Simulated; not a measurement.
# Fe2S4Cs4, a composed functional: a self-consistent calculation at fixed positions

Program: an electronic-structure code (development build), plane waves with its own PAW datasets. The cell is a known structure type with other elements put in, at an estimated volume. It was generated, and needn't be a real material.

## Input

Lengths are in Å, energies in eV and positions fractional. Keys for the starting density, mixing and convergence are left out.

```yaml
crystal:
  lattice:
    - [0.0, 0.0, 6.470169]
    - [7.655459, 0.0, 0.0]
    - [3.827729, 6.950842, -3.235085]
  atoms:
    - { symbol: Fe, position: [0.25, 0.0, 0.0] }
    - { symbol: Fe, position: [0.75, 0.0, 0.0] }
    - { symbol: S, position: [0.9047, 0.2732, 0.8094] }
    - { symbol: S, position: [0.0953, 0.7268, 0.1906] }
    - { symbol: S, position: [0.5953, 0.0826, 0.1906] }
    - { symbol: S, position: [0.4047, 0.9174, 0.8094] }
    - { symbol: Cs, position: [0.1504, 0.1924, 0.3008] }
    - { symbol: Cs, position: [0.8496, 0.8076, 0.6992] }
    - { symbol: Cs, position: [0.3496, 0.4932, 0.6992] }
    - { symbol: Cs, position: [0.6504, 0.5068, 0.3008] }
kpoints:
  mp_grid: { grid: [3, 3, 3], shift: [0.0, 0.0, 0.5] }
magnetization:
  spin_polarized: false
scf:
  occupations: { method: cold, width: 0.0212 }
  lower_state_search: "off"
hamiltonian:
  pseudopotentials: { kind: paw }
  xc: { exchange: { rpbe: 0.35, rpw86: 0.65 }, correlation: pbe }
basis:
  ecutwfc: 420
```

## Result

- Free energy: -35491.7812 eV per cell, -3549.1781 eV per atom (its zero depends on the PAW datasets)
- Energy extrapolated to zero smearing: -35491.7815 eV per cell
- Valence electrons: 92
- k-points at the start of the run: 8
- Spin: not polarised

Electrons near each atom are the smooth valence density's integral over a sphere (radii in Å: Fe 1.40, S 1.32, Cs 1.40). The spheres may overlap, only waves up to 11 Å⁻¹ are summed, and the values aren't ionic charges.

| Atom | Electrons |
|---|---|
| Fe 1 | 15.25 |
| Fe 2 | 15.25 |
| S 3 | 5.23 |
| S 4 | 5.23 |
| S 5 | 5.23 |
| S 6 | 5.23 |
| Cs 7 | 6.68 |
| Cs 8 | 6.68 |
| Cs 9 | 6.68 |
| Cs 10 | 6.68 |

Long-wave Fourier components of the smooth valence density, as its integral over the cell times exp(-iG·r), in electrons:

| h k l | d, Å | Re | Im |
|---|---|---|---|
| 0 0 1 | 6.951 | 28.7 | 0.00 |
| 0 1 0 | 6.706 | 28.3 | 0.00 |
| 0 1 1 | 6.706 | 28.3 | 0.00 |
| 1 -1 -2 | 4.027 | -1.64 | 0.00 |
| 1 1 1 | 4.027 | -1.64 | 0.00 |
| 1 1 -1 | 4.027 | 1.64 | 0.00 |
| 1 -1 0 | 4.027 | 1.64 | 0.00 |
| 0 1 -1 | 3.964 | 33.9 | 0.00 |
| 0 1 2 | 3.964 | 33.9 | 0.00 |
| 0 2 1 | 3.828 | 9.20 | 0.00 |
| 0 0 2 | 3.475 | 2.12 | 0.00 |
| 0 2 0 | 3.353 | 22.8 | 0.00 |
| 0 2 2 | 3.353 | 22.8 | 0.00 |
| 2 0 -1 | 3.235 | 2.09 | 0.00 |

This state isn't known to be the ground state.
